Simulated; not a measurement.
# O4IZrBe2, r2SCAN with spin-orbit coupling: a self-consistent calculation at fixed positions

Program: an electronic-structure code (development build), plane waves with its own PAW datasets. The cell is a known structure type with other elements put in, at an estimated volume. It was generated, and needn't be a real material.

## Input

Lengths are in Å, energies in eV and positions fractional. Keys for the starting density, mixing and convergence are left out.

```yaml
crystal:
  lattice:
    - [3.369435, 0.0, 0.0]
    - [0.0, 3.369435, 0.0]
    - [0.0, 0.0, 8.165934]
  atoms:
    - { symbol: O, position: [0.5, 0.0, 0.85] }
    - { symbol: O, position: [0.0, 0.5, 0.85] }
    - { symbol: O, position: [0.5, 0.0, 0.15] }
    - { symbol: O, position: [0.0, 0.5, 0.15] }
    - { symbol: I, position: [0.0, 0.0, 0.5] }
    - { symbol: Zr, position: [0.0, 0.0, 0.0] }
    - { symbol: Be, position: [0.5, 0.5, 0.7365] }
    - { symbol: Be, position: [0.5, 0.5, 0.2635] }
kpoints:
  mp_grid: { grid: [5, 5, 3], shift: [0.5, 0.5, 0.5] }
magnetization:
  noncollinear: true
  spin_orbit: true
scf:
  occupations: { method: gaussian, width: 0.0127 }
hamiltonian:
  pseudopotentials: { kind: paw_fr }
  xc: r2scan
basis:
  ecutwfc: 500
```

## Result

- Free energy: -14170.1282 eV per cell, -1771.2660 eV per atom (its zero depends on the PAW datasets)
- Energy extrapolated to zero smearing: -14170.1275 eV per cell
- Valence electrons: 57
- k-points at the start of the run: 12
- Spin: spinor wavefunctions, with every site's spin moment under 0.01 μB

Electrons near each atom are the smooth valence density's integral over a sphere (radii in Å: O 0.95, I 1.40, Zr 1.40, Be 1.31). The spheres may overlap, only waves up to 11 Å⁻¹ are summed, and the values aren't ionic charges.

| Atom | Electrons |
|---|---|
| O 1 | 5.82 |
| O 2 | 5.82 |
| O 3 | 5.82 |
| O 4 | 5.82 |
| I 5 | 15.15 |
| Zr 6 | 10.81 |
| Be 7 | 1.92 |
| Be 8 | 1.92 |

Long-wave Fourier components of the smooth valence density, as its integral over the cell times exp(-iG·r), in electrons:

| h k l | d, Å | Re | Im |
|---|---|---|---|
| 0 0 1 | 8.166 | 8.47 | 0.00 |
| 0 0 2 | 4.083 | 12.1 | 0.00 |
| 0 1 0 | 3.369 | 16.8 | 0.00 |
| 1 0 0 | 3.369 | 16.8 | 0.00 |
| 0 1 1 | 3.115 | -4.31 | 0.00 |
| 0 1 -1 | 3.115 | -4.31 | 0.00 |
| 1 0 1 | 3.115 | -4.31 | 0.00 |
| 1 0 -1 | 3.115 | -4.31 | 0.00 |
| 0 0 3 | 2.722 | -20.3 | 0.00 |
| 0 1 2 | 2.599 | 14.2 | 0.00 |
| 0 1 -2 | 2.599 | 14.2 | 0.00 |
| 1 0 2 | 2.599 | 14.2 | 0.00 |
| 1 0 -2 | 2.599 | 14.2 | 0.00 |
| 1 1 0 | 2.383 | -2.61 | 0.00 |

This state isn't known to be the ground state.
